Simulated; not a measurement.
# Zn13Fe, PBE: a self-consistent calculation at fixed positions

Program: an electronic-structure code (development build), plane waves with its own PAW datasets. The cell is strained, with displaced atoms. It was generated, and needn't be a real material.

## Input

Lengths are in Å, energies in eV and positions fractional. Keys for the starting density, mixing and convergence are left out.

```yaml
crystal:
  lattice:
    - [3.460867, 3.859502, 3.999638]
    - [3.574188, -3.776861, 3.819766]
    - [3.059138, -0.141204, -3.991391]
  atoms:
    - { symbol: Zn, position: [0.997537, 0.019429, 0.99864] }
    - { symbol: Fe, position: [0.990939, 0.044978, 0.519253] }
    - { symbol: Zn, position: [0.630602, 0.608657, 0.916658] }
    - { symbol: Zn, position: [0.347854, 0.406516, 0.073212] }
    - { symbol: Zn, position: [0.241699, 0.258375, 0.358599] }
    - { symbol: Zn, position: [0.862606, 0.728373, 0.656845] }
    - { symbol: Zn, position: [0.360479, 0.770083, 0.287642] }
    - { symbol: Zn, position: [0.216445, 0.615287, 0.688436] }
    - { symbol: Zn, position: [0.617281, 0.212223, 0.689903] }
    - { symbol: Zn, position: [0.796643, 0.3378, 0.344941] }
    - { symbol: Zn, position: [0.329994, 0.015842, 0.797803] }
    - { symbol: Zn, position: [0.991259, 0.692309, 0.220017] }
    - { symbol: Zn, position: [0.630542, 0.97519, 0.218046] }
    - { symbol: Zn, position: [0.98282, 0.378654, 0.818305] }
kpoints:
  mp_grid: { grid: [3, 3, 4], shift: [0.5, 0.0, 0.0] }
magnetization:
  spin_polarized: false
scf:
  occupations: { method: fermi_dirac }
  lower_state_search: "off"
hamiltonian:
  pseudopotentials: { kind: paw }
  xc: pbe
basis:
  ecutwfc: 420
```

## Result

- Free energy: -47625.4191 eV per cell, -3401.8156 eV per atom (its zero depends on the PAW datasets)
- Energy extrapolated to zero smearing: -47625.3451 eV per cell
- Valence electrons: 172
- k-points at the start of the run: 19
- Spin: not polarised

Electrons near each atom are the smooth valence density's integral over a sphere (radii in Å: Zn 1.40, Fe 1.40). The spheres may overlap, only waves up to 11 Å⁻¹ are summed, and the values aren't ionic charges.

| Atom | Electrons |
|---|---|
| Zn 1 | 11.60 |
| Fe 2 | 16.17 |
| Zn 3 | 11.41 |
| Zn 4 | 11.68 |
| Zn 5 | 11.53 |
| Zn 6 | 11.64 |
| Zn 7 | 11.29 |
| Zn 8 | 11.61 |
| Zn 9 | 11.31 |
| Zn 10 | 11.59 |
| Zn 11 | 11.42 |
| Zn 12 | 11.58 |
| Zn 13 | 11.36 |
| Zn 14 | 11.70 |

Long-wave Fourier components of the smooth valence density, as its integral over the cell times exp(-iG·r), in electrons:

| h k l | d, Å | Re | Im |
|---|---|---|---|
| 1 0 0 | 6.154 | 18.9 | -3.59 |
| 0 1 0 | 6.123 | 5.35 | -3.28 |
| 1 1 0 | 5.170 | 5.09 | 3.57 |
| 0 0 1 | 4.938 | -2.26 | 2.55 |
| 1 0 -1 | 4.174 | -10.2 | -8.41 |
| 0 1 -1 | 3.972 | -12.2 | 10.1 |
| 1 1 -1 | 3.950 | -12.3 | -3.78 |
| 1 -1 0 | 3.814 | 3.56 | 0.53 |
| 0 1 1 | 3.727 | -7.61 | 2.08 |
| 1 0 1 | 3.594 | -15.4 | 3.39 |
| 1 1 1 | 3.284 | -1.34 | -3.56 |
| 2 1 0 | 3.147 | 11.9 | 1.88 |
| 1 2 0 | 3.135 | 4.01 | -8.57 |
| 1 -1 -1 | 3.100 | -1.88 | 2.79 |

This state isn't known to be the ground state.
